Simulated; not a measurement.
# ScB2, PBE: a self-consistent calculation at fixed positions

Program: an electronic-structure code (development build), plane waves with its own PAW datasets. The cell matches entry 1510831 of the Crystallography Open Database, at 0.971 times its volume per atom.

## Input

Lengths are in Å, energies in eV and positions fractional. Keys for the starting density, mixing and convergence are left out.

```yaml
crystal:
  lattice:
    - [1.559781, 2.701619, 0.0]
    - [-1.559781, 2.701619, 0.0]
    - [0.0, 0.0, 3.485986]
  atoms:
    - { symbol: Sc, position: [0.0, 0.0, 0.0] }
    - { symbol: B, position: [0.3333, 0.3334, 0.5] }
    - { symbol: B, position: [0.6666, 0.6667, 0.5] }
kpoints:
  mp_grid: { grid: [7, 7, 5], shift: [0.0, 0.0, 0.0] }
magnetization:
  spin_polarized: false
scf:
  occupations: { method: fermi_dirac }
  lower_state_search: "off"
hamiltonian:
  pseudopotentials: { kind: paw }
  xc: pbe
basis:
  ecutwfc: 420
```

## Result

- Free energy: -2450.1790 eV per cell, -816.7263 eV per atom (its zero depends on the PAW datasets)
- Energy extrapolated to zero smearing: -2450.1637 eV per cell
- Valence electrons: 17
- k-points at the start of the run: 48
- Spin: not polarised

Electrons near each atom are the smooth valence density's integral over a sphere (radii in Å: Sc 1.40, B 1.15). The spheres may overlap, only waves up to 11 Å⁻¹ are summed, and the values aren't ionic charges.

| Atom | Electrons |
|---|---|
| Sc 1 | 9.98 |
| B 2 | 3.23 |
| B 3 | 3.23 |

Long-wave Fourier components of the smooth valence density, as its integral over the cell times exp(-iG·r), in electrons:

| h k l | d, Å | Re | Im |
|---|---|---|---|
| 0 0 1 | 3.486 | 3.71 | 0.00 |
| 0 1 0 | 2.702 | 4.56 | 0.00 |
| 1 0 0 | 2.702 | 4.56 | 0.00 |
| 1 1 0 | 2.702 | 4.56 | 0.00 |
| 0 1 1 | 2.135 | 5.12 | 0.00 |
| 0 1 -1 | 2.135 | 5.12 | 0.00 |
| 1 0 1 | 2.135 | 5.12 | 0.00 |
| 1 0 -1 | 2.135 | 5.12 | 0.00 |
| 1 1 1 | 2.135 | 5.12 | 0.00 |
| 1 1 -1 | 2.135 | 5.12 | 0.00 |
| 0 0 2 | 1.743 | 3.76 | 0.00 |
| 1 -1 0 | 1.560 | 2.73 | 0.00 |
| 1 2 0 | 1.560 | 2.73 | 0.00 |
| 2 1 0 | 1.560 | 2.73 | 0.00 |

This state isn't known to be the ground state.
